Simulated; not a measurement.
# Pd2Sn, a composed functional: a self-consistent calculation at fixed positions

Program: an electronic-structure code (development build), plane waves with its own PAW datasets. The cell is a crystal's, with a point defect. It was generated, and needn't be a real material.

## Input

Lengths are in Å, energies in eV and positions fractional. Keys for the starting density, mixing and convergence are left out.

```yaml
crystal:
  lattice:
    - [-0.016571, 3.294488, 3.337245]
    - [3.281328, 0.000471, 3.320203]
    - [3.248292, 3.244411, 0.033506]
  atoms:
    - { symbol: Pd, position: [0.249676, 0.220397, 0.288914] }
    - { symbol: Pd, position: [0.751128, 0.785621, 0.729954] }
    - { symbol: Sn, position: [0.013492, 0.994701, 0.949097] }
kpoints:
  mp_grid: { grid: [5, 5, 5], shift: [0.5, 0.5, 0.0] }
magnetization:
  spin_polarized: false
scf:
  occupations: { method: fermi_dirac, width: 0.0329 }
  lower_state_search: "off"
hamiltonian:
  pseudopotentials: { kind: paw }
  xc: { exchange: r2scan, correlation: pbesol }
basis:
  ecutwfc: 500
```

## Result

- Free energy: -20035.8183 eV per cell, -6678.6061 eV per atom (its zero depends on the PAW datasets)
- Energy extrapolated to zero smearing: -20035.8159 eV per cell
- Valence electrons: 50
- k-points at the start of the run: 63
- Spin: not polarised

Electrons near each atom are the smooth valence density's integral over a sphere (radii in Å: Pd 1.40, Sn 1.40). The spheres may overlap, only waves up to 11 Å⁻¹ are summed, and the values aren't ionic charges.

| Atom | Electrons |
|---|---|
| Pd 1 | 17.18 |
| Pd 2 | 17.14 |
| Sn 3 | 12.25 |

Long-wave Fourier components of the smooth valence density, as its integral over the cell times exp(-iG·r), in electrons:

| h k l | d, Å | Re | Im |
|---|---|---|---|
| 1 0 0 | 3.825 | 9.76 | -0.82 |
| 1 1 1 | 3.799 | 8.59 | 2.60 |
| 0 1 0 | 3.799 | 15.2 | 0.21 |
| 0 0 1 | 3.748 | 4.01 | 3.30 |
| 1 1 0 | 3.312 | -15.7 | 0.06 |
| 0 1 1 | 3.273 | -16.6 | 5.02 |
| 1 0 1 | 3.269 | -15.9 | 3.59 |
| 2 1 1 | 2.345 | 24.6 | -0.38 |
| 1 2 1 | 2.334 | 23.8 | 0.10 |
| 1 -1 0 | 2.330 | 24.2 | -0.45 |
| 1 0 -1 | 2.322 | 23.6 | -1.43 |
| 0 1 -1 | 2.309 | 22.7 | -1.07 |
| 1 1 2 | 2.295 | 22.7 | 0.93 |
| 2 2 1 | 2.001 | 8.52 | 0.76 |

This state isn't known to be the ground state.
